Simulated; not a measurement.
# SiF2, r2SCAN: a self-consistent calculation at fixed positions

Program: an electronic-structure code (development build), plane waves with its own PAW datasets. The system is an isolated atom, molecule or cluster in a periodic box.

## Input

Lengths are in Å, energies in eV and positions fractional. Keys for the starting density, mixing and convergence are left out.

```yaml
crystal:
  lattice:
    - [11.1389, 0.0, 0.0]
    - [0.0, 9.502723, 0.0]
    - [0.0, 0.0, 12.363524]
  atoms:
    - { symbol: Si, position: [0.502595344, 0.50328608, 0.49825078] }
    - { symbol: F, position: [0.422728892, 0.504485699, 0.380857032] }
    - { symbol: F, position: [0.577271108, 0.495514301, 0.619142968] }
kpoints:
  mp_grid: { grid: [1, 1, 1], shift: [0.0, 0.0, 0.0] }
magnetization:
  spin_polarized: false
scf:
  occupations: { method: cold, width: 0.0593 }
  lower_state_search: "off"
hamiltonian:
  pseudopotentials: { kind: paw }
  xc: r2scan
basis:
  ecutwfc: 500
```

## Result

- Free energy: -2257.2247 eV per cell, -752.4082 eV per atom (its zero depends on the PAW datasets)
- Energy extrapolated to zero smearing: -2257.2247 eV per cell
- Valence electrons: 18
- k-points at the start of the run: 1
- Spin: not polarised

Electrons near each atom are the smooth valence density's integral over a sphere (radii in Å: Si 1.40, F 0.96). The spheres may overlap, only waves up to 11 Å⁻¹ are summed, and the values aren't ionic charges.

| Atom | Electrons |
|---|---|
| Si 1 | 4.16 |
| F 2 | 6.73 |
| F 3 | 6.73 |

Long-wave Fourier components of the smooth valence density, as its integral over the cell times exp(-iG·r), in electrons:

| h k l | d, Å | Re | Im |
|---|---|---|---|
| 0 0 1 | 12.364 | -13.6 | -0.04 |
| 1 0 0 | 11.139 | -15.7 | 0.06 |
| 0 1 0 | 9.503 | -17.1 | 0.07 |
| 1 0 1 | 8.276 | 7.47 | -0.03 |
| 1 0 -1 | 8.276 | 16.4 | -0.09 |
| 0 1 1 | 7.534 | 13.2 | -0.04 |
| 0 1 -1 | 7.534 | 12.7 | -0.10 |
| 1 1 0 | 7.229 | 15.1 | -0.12 |
| 1 -1 0 | 7.229 | 14.8 | 0.01 |
| 1 1 1 | 6.241 | -7.36 | 0.09 |
| 1 1 -1 | 6.241 | -15.6 | 0.14 |
| 1 -1 1 | 6.241 | -6.63 | -0.04 |
| 1 -1 -1 | 6.241 | -15.8 | 0.02 |
| 0 0 2 | 6.182 | 3.48 | 0.06 |

This state isn't known to be the ground state.
